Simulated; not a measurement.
# Pb4Cu2F2Cl2, PBE: a self-consistent calculation at fixed positions

Program: an electronic-structure code (development build), plane waves with its own PAW datasets. The cell is a known structure type with other elements put in, then strained and with its atoms displaced. It was generated, and needn't be a real material.

## Input

Lengths are in Å, energies in eV and positions fractional. Keys for the starting density, mixing and convergence are left out.

```yaml
crystal:
  lattice:
    - [-5.612641, 0.089883, -0.039557]
    - [0.089883, -5.518497, 0.090845]
    - [-0.001581, 2.65967, 6.151745]
  atoms:
    - { symbol: Pb, position: [0.783194, 0.901498, 0.290261] }
    - { symbol: Pb, position: [0.230121, 0.395309, 0.288262] }
    - { symbol: Pb, position: [0.781463, 0.601886, 0.692168] }
    - { symbol: Pb, position: [0.223014, 0.096804, 0.701381] }
    - { symbol: Cu, position: [0.004905, 0.254844, 0.490956] }
    - { symbol: Cu, position: [0.988887, 0.760899, 0.510504] }
    - { symbol: F, position: [0.499533, 0.249988, 0.503325] }
    - { symbol: F, position: [0.504382, 0.751237, 0.502121] }
    - { symbol: Cl, position: [0.776824, 0.252214, 0.000553] }
    - { symbol: Cl, position: [0.219809, 0.756981, 0.00302] }
kpoints:
  mp_grid: { grid: [3, 4, 3], shift: [0.0, 0.5, 0.0] }
magnetization:
  spin_polarized: false
scf:
  occupations: { method: fermi_dirac }
  lower_state_search: "off"
hamiltonian:
  pseudopotentials: { kind: paw }
  xc: pbe
basis:
  ecutwfc: 420
```

## Result

- Free energy: -64644.8478 eV per cell, -6464.4848 eV per atom (its zero depends on the PAW datasets)
- Energy extrapolated to zero smearing: -64644.7917 eV per cell
- Valence electrons: 122
- k-points at the start of the run: 18
- Spin: not polarised

Electrons near each atom are the smooth valence density's integral over a sphere (radii in Å: Pb 1.40, Cu 1.40, F 0.96, Cl 1.28). The spheres may overlap, only waves up to 11 Å⁻¹ are summed, and the values aren't ionic charges.

| Atom | Electrons |
|---|---|
| Pb 1 | 12.26 |
| Pb 2 | 12.20 |
| Pb 3 | 12.40 |
| Pb 4 | 12.27 |
| Cu 5 | 19.72 |
| Cu 6 | 19.87 |
| F 7 | 6.70 |
| F 8 | 6.70 |
| Cl 9 | 6.17 |
| Cl 10 | 6.17 |

Long-wave Fourier components of the smooth valence density, as its integral over the cell times exp(-iG·r), in electrons:

| h k l | d, Å | Re | Im |
|---|---|---|---|
| 0 0 1 | 6.194 | -49.8 | -0.34 |
| 1 0 0 | 5.610 | 31.7 | 0.66 |
| 0 1 0 | 5.099 | 1.33 | -0.10 |
| 0 1 -1 | 4.979 | 2.15 | -0.64 |
| 1 0 -1 | 4.186 | -20.6 | -1.50 |
| 1 0 1 | 4.131 | -20.8 | -1.21 |
| 1 -1 0 | 3.841 | 15.2 | -0.93 |
| 1 -1 1 | 3.768 | 12.1 | -0.05 |
| 1 1 0 | 3.709 | -12.8 | 0.34 |
| 1 1 -1 | 3.681 | -9.49 | 1.11 |
| 0 1 1 | 3.358 | -2.49 | -0.10 |
| 0 1 -2 | 3.256 | -4.27 | -0.15 |
| 0 0 2 | 3.097 | 22.2 | -3.05 |
| 1 -1 -1 | 2.920 | -37.2 | 1.54 |

This state isn't known to be the ground state.
